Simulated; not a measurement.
# Cd2K2Te2, r2SCAN: a self-consistent calculation at fixed positions

Program: an electronic-structure code (development build), plane waves with its own PAW datasets. The cell is a known structure type with other elements put in, then strained and with its atoms displaced. It was generated, and needn't be a real material.

## Input

Lengths are in Å, energies in eV and positions fractional. Keys for the starting density, mixing and convergence are left out.

```yaml
crystal:
  lattice:
    - [5.079394, -0.056905, 0.011783]
    - [-0.056905, 4.916757, 0.001754]
    - [0.020084, 0.002989, 8.100086]
  atoms:
    - { symbol: Cd, position: [0.99319, 0.069463, 0.026611] }
    - { symbol: Cd, position: [0.519029, 0.486336, 0.998489] }
    - { symbol: K, position: [0.54729, 0.931513, 0.675499] }
    - { symbol: K, position: [0.046607, 0.510117, 0.355555] }
    - { symbol: Te, position: [0.446354, 0.944233, 0.192779] }
    - { symbol: Te, position: [0.02001, 0.531801, 0.762218] }
kpoints:
  mp_grid: { grid: [4, 4, 3], shift: [0.0, 0.0, 0.0] }
magnetization:
  spin_polarized: false
scf:
  occupations: { method: fermi_dirac }
  lower_state_search: "off"
hamiltonian:
  pseudopotentials: { kind: paw }
  xc: r2scan
basis:
  ecutwfc: 500
```

## Result

- Free energy: -33613.6440 eV per cell, -5602.2740 eV per atom (its zero depends on the PAW datasets)
- Energy extrapolated to zero smearing: -33613.5841 eV per cell
- Valence electrons: 90
- k-points at the start of the run: 26
- Spin: not polarised

Electrons near each atom are the smooth valence density's integral over a sphere (radii in Å: Cd 1.40, K 1.40, Te 1.40). The spheres may overlap, only waves up to 11 Å⁻¹ are summed, and the values aren't ionic charges.

| Atom | Electrons |
|---|---|
| Cd 1 | 18.71 |
| Cd 2 | 18.71 |
| K 3 | 7.85 |
| K 4 | 7.86 |
| Te 5 | 14.18 |
| Te 6 | 14.13 |

Long-wave Fourier components of the smooth valence density, as its integral over the cell times exp(-iG·r), in electrons:

| h k l | d, Å | Re | Im |
|---|---|---|---|
| 0 0 1 | 8.100 | 35.0 | -1.15 |
| 1 0 0 | 5.078 | 0.83 | -3.16 |
| 0 1 0 | 4.916 | -2.74 | 1.68 |
| 1 0 1 | 4.312 | -9.58 | 11.0 |
| 1 0 -1 | 4.293 | 1.04 | -8.02 |
| 0 1 1 | 4.204 | 0.99 | -22.6 |
| 0 1 -1 | 4.201 | 4.40 | 6.70 |
| 0 0 2 | 4.050 | 4.97 | -9.87 |
| 1 -1 0 | 3.573 | -3.76 | 8.32 |
| 1 1 0 | 3.493 | -0.79 | -8.25 |
| 1 -1 1 | 3.272 | 26.9 | -0.82 |
| 1 -1 -1 | 3.266 | 27.3 | 3.16 |
| 1 1 1 | 3.212 | 21.1 | -13.6 |
| 1 1 -1 | 3.203 | 36.8 | -3.56 |

This state isn't known to be the ground state.
